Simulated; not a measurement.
# Si4Er3LaAl2, PBE: a self-consistent calculation at fixed positions

Program: an electronic-structure code (development build), plane waves with its own PAW datasets. The cell is a crystal's, with a point defect. It was generated, and needn't be a real material.

## Input

Lengths are in Å, energies in eV and positions fractional. Keys for the starting density, mixing and convergence are left out.

```yaml
crystal:
  lattice:
    - [-4.399287, 2.998167, 6.129564]
    - [4.460459, -3.038757, 2.105839]
    - [4.434371, 2.979556, 2.076901]
  atoms:
    - { symbol: Si, position: [0.248127, 0.95977, 0.292318] }
    - { symbol: Si, position: [0.753617, 0.469689, 0.285184] }
    - { symbol: Si, position: [0.244547, 0.532077, 0.714647] }
    - { symbol: Si, position: [0.748027, 0.048769, 0.711614] }
    - { symbol: Er, position: [0.393472, 0.110462, 0.70485] }
    - { symbol: Er, position: [0.8913, 0.609404, 0.710103] }
    - { symbol: La, position: [0.109701, 0.3987, 0.28505] }
    - { symbol: Er, position: [0.618179, 0.904148, 0.286749] }
    - { symbol: Al, position: [0.009777, 0.004951, 0.001728] }
    - { symbol: Al, position: [0.498561, 0.505728, 0.999237] }
kpoints:
  mp_grid: { grid: [3, 4, 4], shift: [0.5, 0.0, 0.5] }
magnetization:
  spin_polarized: false
scf:
  occupations: { method: fermi_dirac }
  lower_state_search: "off"
hamiltonian:
  pseudopotentials: { kind: paw }
  xc: pbe
basis:
  ecutwfc: 420
```

## Result

- Free energy: -46132.2030 eV per cell, -4613.2203 eV per atom (its zero depends on the PAW datasets)
- Energy extrapolated to zero smearing: -46131.3239 eV per cell
- Valence electrons: 99
- k-points at the start of the run: 24
- Spin: not polarised

Electrons near each atom are the smooth valence density's integral over a sphere (radii in Å: Si 1.40, Er 1.40, La 1.40, Al 1.40). The spheres may overlap, only waves up to 11 Å⁻¹ are summed, and the values aren't ionic charges.

| Atom | Electrons |
|---|---|
| Si 1 | 3.35 |
| Si 2 | 3.33 |
| Si 3 | 3.36 |
| Si 4 | 3.32 |
| Er 5 | 19.98 |
| Er 6 | 19.99 |
| La 7 | 8.31 |
| Er 8 | 19.97 |
| Al 9 | 2.06 |
| Al 10 | 2.00 |

Long-wave Fourier components of the smooth valence density, as its integral over the cell times exp(-iG·r), in electrons:

| h k l | d, Å | Re | Im |
|---|---|---|---|
| 1 0 0 | 7.426 | -7.84 | 7.92 |
| 1 -1 0 | 4.999 | -12.6 | -11.1 |
| 0 0 1 | 4.959 | -14.6 | 10.5 |
| 0 1 1 | 4.835 | 3.56 | -10.3 |
| 0 1 0 | 4.725 | 9.08 | 5.88 |
| 1 0 1 | 4.668 | 9.61 | 6.04 |
| 1 -1 -1 | 4.432 | -41.5 | 5.59 |
| 1 1 1 | 3.755 | 10.5 | -11.2 |
| 2 -1 0 | 3.740 | -5.43 | -9.45 |
| 1 0 -1 | 3.735 | -4.91 | -9.09 |
| 2 0 0 | 3.713 | 4.45 | 10.0 |
| 1 1 0 | 3.413 | -48.8 | 2.80 |
| 2 0 1 | 3.383 | -48.3 | 0.80 |
| 2 -1 -1 | 3.239 | 10.4 | -4.21 |

This state isn't known to be the ground state.
